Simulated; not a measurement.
# S6P2Tl2, revPBE: a self-consistent calculation at fixed positions

Program: an electronic-structure code (development build), plane waves with its own PAW datasets. The cell is strained, with displaced atoms. It was generated, and needn't be a real material.

## Input

Lengths are in Å, energies in eV and positions fractional. Keys for the starting density, mixing and convergence are left out.

```yaml
crystal:
  lattice:
    - [0.038936, 6.883419, -0.023025]
    - [3.872417, -3.43437, 4.453988]
    - [3.90166, 3.479181, -4.445463]
  atoms:
    - { symbol: S, position: [0.507843, 0.310997, 0.298527] }
    - { symbol: S, position: [0.490231, 0.695128, 0.691245] }
    - { symbol: P, position: [0.345066, 0.341167, 0.657567] }
    - { symbol: P, position: [0.656015, 0.662188, 0.333997] }
    - { symbol: Tl, position: [0.00868, 0.733374, 0.723841] }
    - { symbol: Tl, position: [0.004811, 0.257339, 0.253722] }
    - { symbol: S, position: [0.467002, 0.220624, 0.769608] }
    - { symbol: S, position: [0.985384, 0.235665, 0.780864] }
    - { symbol: S, position: [0.532724, 0.775744, 0.225283] }
    - { symbol: S, position: [0.014921, 0.779896, 0.219898] }
kpoints:
  mp_grid: { grid: [4, 3, 3], shift: [0.5, 0.5, 0.5] }
magnetization:
  spin_polarized: false
scf:
  occupations: { method: methfessel_paxton, width: 0.1884 }
  lower_state_search: "off"
hamiltonian:
  pseudopotentials: { kind: paw }
  xc: revpbe
basis:
  ecutwfc: 420
```

## Result

- Free energy: -29855.7261 eV per cell, -2985.5726 eV per atom (its zero depends on the PAW datasets)
- Energy extrapolated to zero smearing: -29855.7261 eV per cell
- Valence electrons: 72
- k-points at the start of the run: 18
- Spin: not polarised

Electrons near each atom are the smooth valence density's integral over a sphere (radii in Å: S 1.32, P 1.39, Tl 1.40). The spheres may overlap, only waves up to 11 Å⁻¹ are summed, and the values aren't ionic charges.

| Atom | Electrons |
|---|---|
| S 1 | 5.61 |
| S 2 | 5.61 |
| P 3 | 5.84 |
| P 4 | 5.99 |
| Tl 5 | 11.13 |
| Tl 6 | 11.14 |
| S 7 | 5.51 |
| S 8 | 5.49 |
| S 9 | 5.58 |
| S 10 | 5.50 |

Long-wave Fourier components of the smooth valence density, as the integral over the cell of the density times exp(-iG·r), in electrons:

| h k l | d, Å | Re | Im |
|---|---|---|---|
| 0 1 0 | 5.854 | -5.97 | 0.02 |
| 0 0 1 | 5.841 | -5.88 | -0.34 |
| 1 -1 1 | 5.457 | 8.30 | -1.04 |
| 1 0 0 | 5.421 | 7.86 | -0.93 |
| 1 0 1 | 5.183 | 10.2 | 0.25 |
| 1 -1 0 | 5.124 | 8.52 | 0.29 |
| 0 1 -1 | 4.438 | 8.55 | -0.70 |
| 0 1 1 | 3.887 | -2.62 | -1.85 |
| 2 -1 1 | 3.442 | 13.0 | -0.48 |
| 1 -1 2 | 3.377 | -2.46 | -0.10 |
| 1 -2 1 | 3.366 | -1.59 | -0.10 |
| 1 1 0 | 3.365 | -1.05 | -0.09 |
| 1 0 -1 | 3.344 | -1.99 | 0.20 |
| 1 0 2 | 3.178 | -11.7 | -1.01 |

This state isn't known to be the ground state.
